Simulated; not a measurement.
# Lu4Pb8, a composed functional: a self-consistent calculation at fixed positions

Program: an electronic-structure code (development build), plane waves with its own PAW datasets. The cell is strained, with displaced atoms. It was generated, and needn't be a real material.

## Input

Lengths are in Å, energies in eV and positions fractional. Keys for the starting density, mixing and convergence are left out.

```yaml
crystal:
  lattice:
    - [-0.027443, 7.398784, -0.032073]
    - [7.354408, -0.027443, -0.028362]
    - [1.856842, 1.87122, -6.748046]
  atoms:
    - { symbol: Lu, position: [0.006447, 0.98256, 0.999809] }
    - { symbol: Lu, position: [0.003336, 0.500111, 0.013599] }
    - { symbol: Lu, position: [0.508236, 0.984217, 0.003913] }
    - { symbol: Lu, position: [0.487559, 0.543449, 0.008344] }
    - { symbol: Pb, position: [0.179246, 0.180408, 0.322627] }
    - { symbol: Pb, position: [0.193368, 0.65031, 0.34411] }
    - { symbol: Pb, position: [0.667238, 0.15224, 0.338852] }
    - { symbol: Pb, position: [0.663185, 0.668808, 0.34108] }
    - { symbol: Pb, position: [0.340802, 0.315933, 0.67426] }
    - { symbol: Pb, position: [0.307349, 0.845714, 0.677018] }
    - { symbol: Pb, position: [0.834881, 0.339591, 0.66105] }
    - { symbol: Pb, position: [0.821437, 0.817613, 0.669118] }
kpoints:
  mp_grid: { grid: [3, 3, 3], shift: [0.5, 0.5, 0.0] }
magnetization:
  spin_polarized: false
scf:
  occupations: { method: fermi_dirac }
  lower_state_search: "off"
hamiltonian:
  pseudopotentials: { kind: paw }
  xc: { exchange: slater, correlation: lda }
basis:
  ecutwfc: 420
```

## Result

- Free energy: -150791.1571 eV per cell, -12565.9298 eV per atom (its zero depends on the PAW datasets)
- Energy extrapolated to zero smearing: -150791.0043 eV per cell
- Valence electrons: 212
- k-points at the start of the run: 14
- Spin: not polarised

Electrons near each atom are the smooth valence density's integral over a sphere (radii in Å: Lu 1.40, Pb 1.40). The spheres may overlap, only waves up to 11 Å⁻¹ are summed, and the values aren't ionic charges.

| Atom | Electrons |
|---|---|
| Lu 1 | 22.76 |
| Lu 2 | 22.74 |
| Lu 3 | 22.79 |
| Lu 4 | 22.81 |
| Pb 5 | 12.02 |
| Pb 6 | 12.05 |
| Pb 7 | 11.99 |
| Pb 8 | 12.03 |
| Pb 9 | 12.01 |
| Pb 10 | 12.06 |
| Pb 11 | 11.98 |
| Pb 12 | 12.03 |

Long-wave Fourier components of the smooth valence density, as its integral over the cell times exp(-iG·r), in electrons:

| h k l | d, Å | Re | Im |
|---|---|---|---|
| 1 0 0 | 7.119 | -2.25 | -3.67 |
| 0 1 0 | 7.081 | 0.20 | 10.2 |
| 0 0 1 | 6.733 | 42.5 | -2.57 |
| 1 0 1 | 5.734 | 0.12 | -0.96 |
| 0 1 1 | 5.710 | 1.14 | 13.7 |
| 1 -1 0 | 5.235 | -0.65 | 7.41 |
| 1 1 1 | 4.867 | 1.56 | -2.34 |
| 1 1 0 | 4.829 | -3.80 | -3.33 |
| 1 0 -1 | 4.337 | 1.56 | -4.62 |
| 0 1 -1 | 4.330 | 2.53 | 6.25 |
| 1 -1 1 | 4.134 | 7.55 | 7.80 |
| 1 -1 -1 | 4.132 | -7.83 | 6.51 |
| 2 0 1 | 3.575 | 45.9 | -3.41 |
| 2 0 0 | 3.559 | 33.7 | -0.92 |

This state isn't known to be the ground state.
